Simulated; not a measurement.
# Cs2FeTiCl6, r2SCAN: a self-consistent calculation at fixed positions

Program: an electronic-structure code (development build), plane waves with its own PAW datasets. The cell is a known structure type with other elements put in, at an estimated volume. It was generated, and needn't be a real material.

## Input

Lengths are in Å, energies in eV and positions fractional. Keys for the starting density, mixing and convergence are left out.

```yaml
crystal:
  lattice:
    - [0.0, 5.13989625, 5.13989625]
    - [5.13989625, 0.0, 5.13989625]
    - [5.13989625, 5.13989625, 0.0]
  atoms:
    - { symbol: Cs, position: [0.25, 0.25, 0.25] }
    - { symbol: Cs, position: [0.75, 0.75, 0.75] }
    - { symbol: Fe, position: [0.5, 0.5, 0.5] }
    - { symbol: Ti, position: [0.0, 0.0, 0.0] }
    - { symbol: Cl, position: [0.23135, 0.76865, 0.76865] }
    - { symbol: Cl, position: [0.76865, 0.23135, 0.76865] }
    - { symbol: Cl, position: [0.76865, 0.23135, 0.23135] }
    - { symbol: Cl, position: [0.23135, 0.76865, 0.23135] }
    - { symbol: Cl, position: [0.76865, 0.76865, 0.23135] }
    - { symbol: Cl, position: [0.23135, 0.23135, 0.76865] }
kpoints:
  mp_grid: { grid: [3, 3, 3], shift: [0.0, 0.0, 0.0] }
magnetization:
  spin_polarized: false
scf:
  occupations: { method: fermi_dirac }
  lower_state_search: "off"
hamiltonian:
  pseudopotentials: { kind: paw }
  xc: r2scan
basis:
  ecutwfc: 500
```

## Result

- Free energy: -24877.6391 eV per cell, -2487.7639 eV per atom (its zero depends on the PAW datasets)
- Energy extrapolated to zero smearing: -24877.4126 eV per cell
- Valence electrons: 88
- k-points at the start of the run: 4
- Spin: not polarised

Electrons near each atom are the smooth valence density's integral over a sphere (radii in Å: Cs 1.40, Fe 1.40, Ti 1.40, Cl 1.28). The spheres may overlap, only waves up to 11 Å⁻¹ are summed, and the values aren't ionic charges.

| Atom | Electrons |
|---|---|
| Cs 1 | 6.68 |
| Cs 2 | 6.68 |
| Fe 3 | 14.87 |
| Ti 4 | 11.01 |
| Cl 5 | 6.27 |
| Cl 6 | 6.27 |
| Cl 7 | 6.27 |
| Cl 8 | 6.27 |
| Cl 9 | 6.27 |
| Cl 10 | 6.27 |

Long-wave Fourier components of the smooth valence density, as its integral over the cell times exp(-iG·r), in electrons:

| h k l | d, Å | Re | Im |
|---|---|---|---|
| 0 0 1 | 5.935 | -0.08 | 0.00 |
| 0 1 0 | 5.935 | -0.08 | 0.00 |
| 1 0 0 | 5.935 | -0.08 | 0.00 |
| 1 1 1 | 5.935 | -0.08 | 0.00 |
| 0 1 1 | 5.140 | 23.3 | 0.00 |
| 1 0 1 | 5.140 | 23.3 | 0.00 |
| 1 1 0 | 5.140 | 23.3 | 0.00 |
| 0 1 -1 | 3.635 | 20.5 | 0.00 |
| 1 0 -1 | 3.635 | 20.5 | 0.00 |
| 1 1 2 | 3.635 | 20.5 | 0.00 |
| 1 -1 0 | 3.635 | 20.5 | 0.00 |
| 1 2 1 | 3.635 | 20.5 | 0.00 |
| 2 1 1 | 3.635 | 20.5 | 0.00 |
| 0 1 2 | 3.099 | -5.08 | 0.00 |

This state isn't known to be the ground state.
